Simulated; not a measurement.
# Pb3Re3Cl9, r2SCAN: a self-consistent calculation at fixed positions

Program: an electronic-structure code (development build), plane waves with its own PAW datasets. The cell is a slab in vacuum. It was generated, and needn't be a real material.

## Input

Lengths are in Å, energies in eV and positions fractional. Keys for the starting density, mixing and convergence are left out.

```yaml
crystal:
  lattice:
    - [5.211711, 0.0, 0.0]
    - [-0.036447, 5.227528, 0.0]
    - [0.0, 0.0, 24.573325]
  atoms:
    - { symbol: Pb, position: [0.021676, 0.026015, 0.156853] }
    - { symbol: Pb, position: [0.098158, 0.054457, 0.379478] }
    - { symbol: Pb, position: [0.174373, 0.069921, 0.595699] }
    - { symbol: Re, position: [0.521985, 0.49061, 0.051373] }
    - { symbol: Re, position: [0.582648, 0.553476, 0.270759] }
    - { symbol: Re, position: [0.621737, 0.571369, 0.492281] }
    - { symbol: Cl, position: [0.500369, 0.002289, 0.061993] }
    - { symbol: Cl, position: [0.588179, 0.028146, 0.280434] }
    - { symbol: Cl, position: [0.666098, 0.073985, 0.488554] }
    - { symbol: Cl, position: [0.553539, 0.474516, 0.167604] }
    - { symbol: Cl, position: [0.603135, 0.5448, 0.383705] }
    - { symbol: Cl, position: [0.656685, 0.581022, 0.595026] }
    - { symbol: Cl, position: [0.005813, 0.493063, 0.052596] }
    - { symbol: Cl, position: [0.073602, 0.542692, 0.270447] }
    - { symbol: Cl, position: [0.11309, 0.528857, 0.496804] }
kpoints:
  mp_grid: { grid: [4, 4, 1], shift: [0.0, 0.5, 0.0] }
magnetization:
  spin_polarized: false
scf:
  occupations: { method: fermi_dirac }
  lower_state_search: "off"
hamiltonian:
  pseudopotentials: { kind: paw }
  xc: r2scan
basis:
  ecutwfc: 500
```

## Result

- Free energy: -78151.4444 eV per cell, -5210.0963 eV per atom (its zero depends on the PAW datasets)
- Energy extrapolated to zero smearing: -78151.0951 eV per cell
- Valence electrons: 150
- k-points at the start of the run: 8
- Spin: not polarised

Electrons near each atom are the smooth valence density's integral over a sphere (radii in Å: Pb 1.40, Re 1.40, Cl 1.28). The spheres may overlap, only waves up to 11 Å⁻¹ are summed, and the values aren't ionic charges.

| Atom | Electrons |
|---|---|
| Pb 1 | 11.64 |
| Pb 2 | 11.65 |
| Pb 3 | 11.70 |
| Re 4 | 13.14 |
| Re 5 | 13.22 |
| Re 6 | 13.20 |
| Cl 7 | 6.18 |
| Cl 8 | 6.20 |
| Cl 9 | 6.19 |
| Cl 10 | 6.16 |
| Cl 11 | 6.16 |
| Cl 12 | 6.16 |
| Cl 13 | 6.19 |
| Cl 14 | 6.20 |
| Cl 15 | 6.19 |

Long-wave Fourier components of the smooth valence density, as its integral over the cell times exp(-iG·r), in electrons:

| h k l | d, Å | Re | Im |
|---|---|---|---|
| 0 0 1 | 24.573 | -27.0 | -59.3 |
| 0 0 2 | 12.287 | 22.9 | -23.6 |
| 0 0 3 | 8.191 | -3.93 | -0.72 |
| 0 0 4 | 6.143 | 8.73 | -28.6 |
| 0 1 0 | 5.228 | -19.7 | 0.59 |
| 1 0 0 | 5.212 | -17.7 | 10.0 |
| 0 1 1 | 5.113 | -1.63 | 6.59 |
| 0 1 -1 | 5.113 | -4.72 | -13.7 |
| 1 0 1 | 5.098 | 5.00 | 5.34 |
| 1 0 -1 | 5.098 | -12.0 | -11.1 |
| 0 0 5 | 4.915 | -5.47 | -18.0 |
| 0 1 2 | 4.810 | -13.1 | -1.76 |
| 0 1 -2 | 4.810 | -5.61 | -0.16 |
| 1 0 2 | 4.798 | -10.8 | 3.05 |

This state isn't known to be the ground state.
